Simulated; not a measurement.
# Lu2N6C3, a composed functional: a self-consistent calculation at fixed positions

Program: an electronic-structure code (development build), plane waves with its own PAW datasets. The cell is a slab in vacuum. It was generated, and needn't be a real material.

## Input

Lengths are in Å, energies in eV and positions fractional. Keys for the starting density, mixing and convergence are left out.

```yaml
crystal:
  lattice:
    - [6.264966, 0.0, 0.0]
    - [2.928312, 5.525123, 0.0]
    - [0.0, 0.0, 21.73759385]
  atoms:
    - { symbol: Lu, position: [0.483779, 0.456393, 0.60897236] }
    - { symbol: Lu, position: [0.004763, 0.008546, 0.51931231] }
    - { symbol: "N", position: [0.061968, 0.881912, 0.42467458] }
    - { symbol: "N", position: [0.578144, 0.194183, 0.52103578] }
    - { symbol: "N", position: [0.065886, 0.644122, 0.56694702] }
    - { symbol: "N", position: [0.269045, 0.124432, 0.46814749] }
    - { symbol: "N", position: [0.264821, 0.930185, 0.60841723] }
    - { symbol: "N", position: [0.827218, 0.416029, 0.56689685] }
    - { symbol: C, position: [0.937626, 0.543546, 0.56132775] }
    - { symbol: C, position: [0.031679, 0.714938, 0.39102764] }
    - { symbol: C, position: [0.463109, 0.118891, 0.48896576] }
kpoints:
  mp_grid: { grid: [3, 3, 1], shift: [0.0, 0.0, 0.0] }
magnetization:
  spin_polarized: false
scf:
  occupations: { method: cold, width: 0.0267 }
  lower_state_search: "off"
hamiltonian:
  pseudopotentials: { kind: paw }
  xc: { exchange: rpw86, correlation: pbe }
efield:
  axis: 3
  dipole_correction: true
  amplitude: -0.069
basis:
  ecutwfc: 420
```

## Result

- Free energy: -32696.8947 eV per cell, -2972.4450 eV per atom (its zero depends on the PAW datasets)
- Energy extrapolated to zero smearing: -32696.8948 eV per cell
- Valence electrons: 92
- k-points at the start of the run: 5
- Spin: not polarised

Electrons near each atom are the smooth valence density's integral over a sphere (radii in Å: Lu 1.40, N 1.02, C 1.06). The spheres may overlap, only waves up to 11 Å⁻¹ are summed, and the values aren't ionic charges.

| Atom | Electrons |
|---|---|
| Lu 1 | 22.70 |
| Lu 2 | 22.91 |
| N 3 | 4.98 |
| N 4 | 5.29 |
| N 5 | 5.29 |
| N 6 | 5.05 |
| N 7 | 4.36 |
| N 8 | 5.24 |
| C 9 | 4.98 |
| C 10 | 3.70 |
| C 11 | 4.97 |

Long-wave Fourier components of the smooth valence density, as its integral over the cell times exp(-iG·r), in electrons:

| h k l | d, Å | Re | Im |
|---|---|---|---|
| 0 0 1 | 21.738 | -81.5 | 21.8 |
| 0 0 2 | 10.869 | 54.9 | -35.0 |
| 0 0 3 | 7.246 | -23.6 | 35.6 |
| 1 0 0 | 5.536 | 8.90 | -9.60 |
| 0 1 0 | 5.525 | 5.02 | -6.14 |
| 0 0 4 | 5.434 | -0.34 | -25.4 |
| 1 0 1 | 5.364 | -10.9 | -3.70 |
| 1 0 -1 | 5.364 | -12.2 | 19.4 |
| 1 1 0 | 5.363 | 37.2 | 9.05 |
| 0 1 1 | 5.355 | -4.20 | -6.73 |
| 0 1 -1 | 5.355 | -13.7 | 19.6 |
| 1 1 1 | 5.207 | -31.9 | 6.14 |
| 1 1 -1 | 5.207 | -32.0 | -21.0 |
| 1 0 2 | 4.933 | 18.0 | 12.5 |

This state isn't known to be the ground state.
